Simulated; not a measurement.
# Cu2Be2, a composed functional: a self-consistent calculation at fixed positions

Program: an electronic-structure code (development build), plane waves with its own PAW datasets. The cell is a crystal's, with a point defect. It was generated, and needn't be a real material.

## Input

Lengths are in Å, energies in eV and positions fractional. Keys for the starting density, mixing and convergence are left out.

```yaml
crystal:
  lattice:
    - [2.69371, -0.001177, -2.734974]
    - [0.016224, 2.752084, 0.017401]
    - [2.624793, 0.033625, 2.666057]
  atoms:
    - { symbol: Cu, position: [0.977422, 0.003378, 0.057203] }
    - { symbol: Be, position: [0.522114, 0.066292, 0.481694] }
    - { symbol: Be, position: [0.916761, 0.519209, 0.531754] }
    - { symbol: Cu, position: [0.451308, 0.491183, 0.997984] }
kpoints:
  mp_grid: { grid: [3, 5, 4], shift: [0, 0, 0] }
magnetization:
  spin_polarized: false
scf:
  occupations: { method: fermi_dirac }
hamiltonian:
  pseudopotentials: { kind: paw }
  xc:
    exchange: pbe
    correlation: pbe
    exx: { coeff: 0.372, omega: 0.177 }
basis:
  ecutwfc: 420
```

## Result

The hybrid ran on the mesh above. Its free energy and density were then corrected to a 5×6×5 mesh, by adding the change that a PBE run showed between the two meshes.

- Free energy: -13432.6255 eV per cell, -3358.1564 eV per atom (its zero depends on the PAW datasets)
- Valence electrons: 42
- k-points at the start of the run: 31
- Spin: not polarised

Electrons near each atom are the smooth valence density's integral over a sphere (radii in Å: Cu 1.40, Be 1.31). The spheres may overlap, only waves up to 11 Å⁻¹ are summed, and the values aren't ionic charges.

| Atom | Electrons |
|---|---|
| Cu 1 | 19.13 |
| Be 2 | 2.20 |
| Be 3 | 2.15 |
| Cu 4 | 19.12 |

Long-wave Fourier components of the smooth valence density, as the integral over the cell of the density times exp(-iG·r), in electrons:

| h k l | d, Å | Re | Im |
|---|---|---|---|
| 1 0 0 | 3.838 | 0.46 | -1.91 |
| 0 0 1 | 3.740 | 29.0 | -5.35 |
| 0 1 0 | 2.752 | -0.02 | -1.24 |
| 1 0 -1 | 2.700 | -1.02 | 2.23 |
| 1 0 1 | 2.658 | 0.40 | -7.51 |
| 1 -1 0 | 2.237 | 24.0 | 4.94 |
| 1 1 0 | 2.236 | 23.7 | 5.92 |
| 0 1 1 | 2.235 | -0.86 | -5.45 |
| 0 1 -1 | 2.198 | -0.66 | 3.62 |
| 1 -1 -1 | 1.940 | 20.5 | 8.18 |
| 1 1 1 | 1.924 | 21.0 | 1.43 |
| 2 0 0 | 1.919 | 19.5 | 9.40 |
| 1 1 -1 | 1.915 | 20.0 | 8.84 |
| 1 -1 1 | 1.900 | 21.3 | 0.71 |

This state isn't known to be the ground state.
